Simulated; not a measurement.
# C2H5Cl, r2SCAN: a self-consistent calculation at fixed positions

Program: an electronic-structure code (development build), plane waves with its own PAW datasets. The system is an isolated atom, molecule or cluster in a periodic box.

## Input

Lengths are in Å, energies in eV and positions fractional. Keys for the starting density, mixing and convergence are left out.

```yaml
crystal:
  lattice:
    - [13.362978, 0.0, 0.0]
    - [0.0, 12.89481, 0.0]
    - [0.0, 0.0, 12.120099]
  atoms:
    - { symbol: C, position: [0.547892481, 0.552801934, 0.49035894] }
    - { symbol: C, position: [0.499714442, 0.447883734, 0.504360216] }
    - { symbol: H, position: [0.555203619, 0.591493842, 0.568483261] }
    - { symbol: H, position: [0.498370136, 0.601082276, 0.437478642] }
    - { symbol: H, position: [0.615058226, 0.550027148, 0.447489396] }
    - { symbol: H, position: [0.488562565, 0.413144281, 0.424416372] }
    - { symbol: Cl, position: [0.384941774, 0.457688436, 0.575583628] }
    - { symbol: H, position: [0.551842365, 0.398917724, 0.552302916] }
kpoints:
  mp_grid: { grid: [1, 1, 1], shift: [0.0, 0.0, 0.0] }
magnetization:
  spin_polarized: false
scf:
  occupations: { method: cold, width: 0.0167 }
  lower_state_search: "off"
hamiltonian:
  pseudopotentials: { kind: paw }
  xc: r2scan
basis:
  ecutwfc: 500
```

## Result

- Free energy: -1668.3203 eV per cell, -208.5400 eV per atom (its zero depends on the PAW datasets)
- Energy extrapolated to zero smearing: -1668.3203 eV per cell
- Valence electrons: 20
- k-points at the start of the run: 1
- Spin: not polarised

Electrons near each atom are the smooth valence density's integral over a sphere (radii in Å: C 1.06, H 0.66, Cl 1.28). The spheres may overlap, only waves up to 11 Å⁻¹ are summed, and the values aren't ionic charges.

| Atom | Electrons |
|---|---|
| C 1 | 4.73 |
| C 2 | 4.55 |
| H 3 | 0.90 |
| H 4 | 0.86 |
| H 5 | 0.95 |
| H 6 | 0.90 |
| Cl 7 | 6.38 |
| H 8 | 0.87 |

Long-wave Fourier components of the smooth valence density, as its integral over the cell times exp(-iG·r), in electrons:

| h k l | d, Å | Re | Im |
|---|---|---|---|
| 1 0 0 | 13.363 | -17.2 | -2.26 |
| 0 1 0 | 12.895 | -18.0 | -1.43 |
| 0 0 1 | 12.120 | -18.2 | 2.61 |
| 1 1 0 | 9.279 | 13.7 | 3.21 |
| 1 -1 0 | 9.279 | 17.2 | 1.10 |
| 1 0 1 | 8.977 | 17.7 | -0.11 |
| 1 0 -1 | 8.977 | 13.7 | 3.51 |
| 0 1 1 | 8.831 | 17.3 | -1.23 |
| 0 1 -1 | 8.831 | 15.4 | 3.60 |
| 1 1 1 | 7.368 | -15.1 | -1.27 |
| 1 1 -1 | 7.368 | -9.95 | -3.78 |
| 1 -1 1 | 7.368 | -16.8 | 1.36 |
| 1 -1 -1 | 7.368 | -14.4 | -2.87 |
| 2 0 0 | 6.681 | 10.6 | 2.27 |

This state isn't known to be the ground state.
